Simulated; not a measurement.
# Hg2Pd2, HSE06: a self-consistent calculation at fixed positions

Program: an electronic-structure code (development build), plane waves with its own PAW datasets. The cell is a known structure type with other elements put in, at an estimated volume. It was generated, and needn't be a real material.

## Input

Lengths are in Å, energies in eV and positions fractional. Keys for the starting density, mixing and convergence are left out.

```yaml
crystal:
  lattice:
    - [4.536529, 0.0, 0.0]
    - [0.0, 4.536529, 0.0]
    - [0.0, 0.0, 3.70225]
  atoms:
    - { symbol: Hg, position: [0.0, 0.5, 0.5] }
    - { symbol: Hg, position: [0.5, 0.0, 0.5] }
    - { symbol: Pd, position: [0.0, 0.0, 0.0] }
    - { symbol: Pd, position: [0.5, 0.5, 0.0] }
kpoints:
  mp_grid: { grid: [3, 3, 3], shift: [0, 0, 0] }
magnetization:
  spin_polarized: false
scf:
  occupations: { method: fermi_dirac }
hamiltonian:
  pseudopotentials: { kind: paw }
  xc: hse06
basis:
  ecutwfc: 420
```

## Result

The hybrid ran on the mesh above. Its free energy and density were then corrected to a 4×4×5 mesh, by adding the change that a PBE run showed between the two meshes.

- Free energy: -41585.1440 eV per cell, -10396.2860 eV per atom (its zero depends on the PAW datasets)
- Valence electrons: 76
- k-points at the start of the run: 6
- Spin: not polarised

Electrons near each atom are the smooth valence density's integral over a sphere (radii in Å: Hg 1.40, Pd 1.40). The spheres may overlap, only waves up to 11 Å⁻¹ are summed, and the values aren't ionic charges.

| Atom | Electrons |
|---|---|
| Hg 1 | 18.56 |
| Hg 2 | 18.56 |
| Pd 3 | 17.19 |
| Pd 4 | 17.19 |

Long-wave Fourier components of the smooth valence density, as its integral over the cell times exp(-iG·r), in electrons:

| h k l | d, Å | Re | Im |
|---|---|---|---|
| 0 0 1 | 3.702 | -2.01 | 0.00 |
| 1 1 0 | 3.208 | -1.75 | 0.00 |
| 1 -1 0 | 3.208 | -1.75 | 0.00 |
| 1 1 1 | 2.424 | 39.3 | 0.00 |
| 1 1 -1 | 2.424 | 39.3 | 0.00 |
| 1 -1 1 | 2.424 | 39.3 | 0.00 |
| 1 -1 -1 | 2.424 | 39.3 | 0.00 |
| 0 2 0 | 2.268 | 36.4 | 0.00 |
| 2 0 0 | 2.268 | 36.4 | 0.00 |
| 0 2 1 | 1.934 | -0.59 | 0.00 |
| 0 2 -1 | 1.934 | -0.59 | 0.00 |
| 2 0 1 | 1.934 | -0.59 | 0.00 |
| 2 0 -1 | 1.934 | -0.59 | 0.00 |
| 0 0 2 | 1.851 | 26.8 | 0.00 |

This state isn't known to be the ground state.
